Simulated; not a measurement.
# Cu2Ta2N2, a composed functional: a self-consistent calculation at fixed positions

Program: an electronic-structure code (development build), plane waves with its own PAW datasets. The cell is a known structure type with other elements put in, at an estimated volume. It was generated, and needn't be a real material.

## Input

Lengths are in Å, energies in eV and positions fractional. Keys for the starting density, mixing and convergence are left out.

```yaml
crystal:
  lattice:
    - [3.029358, 0.0, 0.0]
    - [0.0, 3.029358, 0.0]
    - [0.0, 0.0, 7.66926]
  atoms:
    - { symbol: Cu, position: [0.0, 0.5, 0.9], spin: 1.0 }
    - { symbol: Cu, position: [0.5, 0.0, 0.1], spin: -1.0 }
    - { symbol: Ta, position: [0.0, 0.5, 0.335] }
    - { symbol: Ta, position: [0.5, 0.0, 0.665] }
    - { symbol: "N", position: [0.0, 0.5, 0.617] }
    - { symbol: "N", position: [0.5, 0.0, 0.383] }
kpoints:
  mp_grid: { grid: [4, 4, 1], shift: [0, 0, 0] }
magnetization:
  spin_polarized: true
scf:
  occupations: { method: fermi_dirac }
hamiltonian:
  pseudopotentials: { kind: paw }
  xc: { preset: r2scan0, exx: 0.135 }
basis:
  ecutwfc: 500
```

## Result

The hybrid ran on the mesh above. Its free energy and density were then corrected to a 6×6×3 mesh, by adding the change that an r2SCAN run showed between the two meshes.

- Free energy: -33916.5262 eV per cell, -5652.7544 eV per atom (its zero depends on the PAW datasets)
- Valence electrons: 74
- k-points at the start of the run: 6
- Spin: collinear
- Total spin moment of the cell: about -0.9 μB

Electrons near each atom are the smooth valence density's integral over a sphere (radii in Å: Cu 1.40, Ta 1.40, N 1.02). The spheres may overlap, only waves up to 11 Å⁻¹ are summed, and the values aren't ionic charges. The spin moments are the program's own, from other spheres that don't overlap.

| Atom | Electrons | Spin moment, μB |
|---|---|---|
| Cu 1 | 18.73 | -0.05 |
| Cu 2 | 18.73 | -0.05 |
| Ta 3 | 11.42 | -0.16 |
| Ta 4 | 11.42 | -0.16 |
| N 5 | 5.17 | -0.03 |
| N 6 | 5.17 | -0.03 |

Long-wave Fourier components of the smooth valence density, as its integral over the cell times exp(-iG·r), in electrons:

| h k l | d, Å | Re | Im |
|---|---|---|---|
| 0 0 1 | 7.669 | 10.7 | 0.00 |
| 0 0 2 | 3.835 | 2.72 | 0.00 |
| 0 1 1 | 2.817 | 0.00 | -10.6 |
| 0 1 -1 | 2.817 | 0.00 | 10.6 |
| 1 0 1 | 2.817 | 0.00 | 10.6 |
| 1 0 -1 | 2.817 | 0.00 | -10.6 |
| 0 0 3 | 2.556 | 5.76 | 0.00 |
| 0 1 2 | 2.377 | 0.00 | -27.4 |
| 0 1 -2 | 2.377 | 0.00 | 27.4 |
| 1 0 2 | 2.377 | 0.00 | 27.4 |
| 1 0 -2 | 2.377 | 0.00 | -27.4 |
| 1 1 0 | 2.142 | -36.4 | 0.00 |
| 1 -1 0 | 2.142 | -36.4 | 0.00 |
| 1 1 1 | 2.063 | -11.8 | 0.00 |

This state isn't known to be the ground state.
